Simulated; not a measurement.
# Sr2Fe4, a composed functional: a self-consistent calculation at fixed positions

Program: an electronic-structure code (development build), plane waves with its own PAW datasets. The cell is a known structure type with other elements put in, then strained and with its atoms displaced. It was generated, and needn't be a real material.

## Input

Lengths are in Å, energies in eV and positions fractional. Keys for the starting density, mixing and convergence are left out.

```yaml
crystal:
  lattice:
    - [-2.401725, 3.892567, 3.757285]
    - [4.611241, -0.053719, -0.063917]
    - [2.314105, 3.781609, -3.700228]
  atoms:
    - { symbol: Sr, position: [0.303103, 0.063178, 0.219539] }
    - { symbol: Sr, position: [0.687235, 0.903868, 0.806753] }
    - { symbol: Fe, position: [0.269034, 0.3836, 0.599871] }
    - { symbol: Fe, position: [0.939854, 0.375875, 0.227609] }
    - { symbol: Fe, position: [0.719011, 0.657271, 0.398459] }
    - { symbol: Fe, position: [0.094423, 0.655506, 0.768846] }
kpoints:
  mp_grid: { grid: [4, 5, 4], shift: [0.0, 0.5, 0.0] }
magnetization:
  spin_polarized: false
scf:
  occupations: { method: fermi_dirac }
  lower_state_search: "off"
hamiltonian:
  pseudopotentials: { kind: paw }
  xc: { exchange: { b88: 0.67, rpbe: 0.33 }, correlation: lda }
basis:
  ecutwfc: 420
```

## Result

- Free energy: -25250.9621 eV per cell, -4208.4937 eV per atom (its zero depends on the PAW datasets)
- Energy extrapolated to zero smearing: -25250.7154 eV per cell
- Valence electrons: 84
- k-points at the start of the run: 42
- Spin: not polarised

Electrons near each atom are the smooth valence density's integral over a sphere (radii in Å: Sr 1.40, Fe 1.40). The spheres may overlap, only waves up to 11 Å⁻¹ are summed, and the values aren't ionic charges.

| Atom | Electrons |
|---|---|
| Sr 1 | 8.15 |
| Sr 2 | 8.13 |
| Fe 3 | 15.46 |
| Fe 4 | 15.39 |
| Fe 5 | 15.36 |
| Fe 6 | 15.42 |

Long-wave Fourier components of the smooth valence density, as its integral over the cell times exp(-iG·r), in electrons:

| h k l | d, Å | Re | Im |
|---|---|---|---|
| 1 0 0 | 5.362 | 15.4 | -3.06 |
| 0 0 1 | 5.284 | -15.3 | -0.42 |
| 1 -1 0 | 3.991 | -0.58 | 3.82 |
| 1 -1 -1 | 3.961 | -10.6 | -1.18 |
| 0 1 1 | 3.912 | 0.56 | -1.27 |
| 0 1 0 | 3.863 | -22.8 | 4.91 |
| 1 0 1 | 3.836 | 21.5 | -0.04 |
| 1 0 -1 | 3.695 | -11.2 | 1.72 |
| 2 -1 0 | 2.794 | -21.6 | 4.65 |
| 2 -1 -1 | 2.755 | -23.1 | -3.74 |
| 1 -1 1 | 2.738 | -23.2 | -2.52 |
| 0 1 2 | 2.718 | -18.8 | 2.18 |
| 1 -1 -2 | 2.708 | 15.2 | -1.03 |
| 1 1 1 | 2.707 | -26.3 | 3.70 |

This state isn't known to be the ground state.
